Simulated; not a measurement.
# ClTl2F4Lu, r2SCAN: a self-consistent calculation at fixed positions

Program: an electronic-structure code (development build), plane waves with its own PAW datasets. The cell is a crystal's, with a point defect. It was generated, and needn't be a real material.

## Input

Lengths are in Å, energies in eV and positions fractional. Keys for the starting density, mixing and convergence are left out.

```yaml
crystal:
  lattice:
    - [3.926414, 0.0086, 0.043699]
    - [0.0086, 3.973642, -0.02566]
    - [0.101224, -0.059438, 9.251838]
  atoms:
    - { symbol: Cl, position: [0.958856, 0.010055, 0.506026] }
    - { symbol: Tl, position: [0.976786, 0.005222, 0.993543] }
    - { symbol: F, position: [0.540644, 0.0159, 0.853425] }
    - { symbol: F, position: [0.986537, 0.464568, 0.836633] }
    - { symbol: F, position: [0.496946, 0.982316, 0.162299] }
    - { symbol: F, position: [0.98164, 0.498088, 0.140128] }
    - { symbol: Tl, position: [0.54936, 0.543623, 0.71872] }
    - { symbol: Lu, position: [0.519857, 0.498249, 0.278433] }
kpoints:
  mp_grid: { grid: [5, 5, 2], shift: [0.5, 0.5, 0.5] }
magnetization:
  spin_polarized: false
scf:
  occupations: { method: fermi_dirac }
  lower_state_search: "off"
hamiltonian:
  pseudopotentials: { kind: paw }
  xc: r2scan
basis:
  ecutwfc: 500
```

## Result

- Free energy: -41988.3647 eV per cell, -5248.5456 eV per atom (its zero depends on the PAW datasets)
- Energy extrapolated to zero smearing: -41988.3628 eV per cell
- Valence electrons: 86
- k-points at the start of the run: 25
- Spin: not polarised

Electrons near each atom are the smooth valence density's integral over a sphere (radii in Å: Cl 1.28, Tl 1.40, F 0.96, Lu 1.40). The spheres may overlap, only waves up to 11 Å⁻¹ are summed, and the values aren't ionic charges.

| Atom | Electrons |
|---|---|
| Cl 1 | 6.12 |
| Tl 2 | 11.43 |
| F 3 | 6.78 |
| F 4 | 6.79 |
| F 5 | 6.76 |
| F 6 | 6.75 |
| Tl 7 | 11.36 |
| Lu 8 | 22.58 |

Long-wave Fourier components of the smooth valence density, as its integral over the cell times exp(-iG·r), in electrons:

| h k l | d, Å | Re | Im |
|---|---|---|---|
| 0 0 1 | 9.250 | 14.6 | -10.3 |
| 0 0 2 | 4.625 | -21.8 | 3.53 |
| 0 1 0 | 3.973 | -14.2 | 0.24 |
| 1 0 0 | 3.926 | -14.1 | 10.1 |
| 0 1 -1 | 3.668 | 9.12 | -11.4 |
| 1 0 1 | 3.643 | 7.83 | 12.6 |
| 0 1 1 | 3.634 | 8.58 | 9.16 |
| 1 0 -1 | 3.585 | 10.5 | -11.2 |
| 0 0 3 | 3.083 | -4.83 | 9.69 |
| 0 1 -2 | 3.033 | 29.6 | 0.41 |
| 1 0 2 | 3.026 | 31.7 | -6.44 |
| 0 1 2 | 2.995 | 35.1 | -3.46 |
| 1 0 -2 | 2.961 | 33.5 | 0.98 |
| 1 1 0 | 2.799 | 10.7 | -5.21 |

This state isn't known to be the ground state.
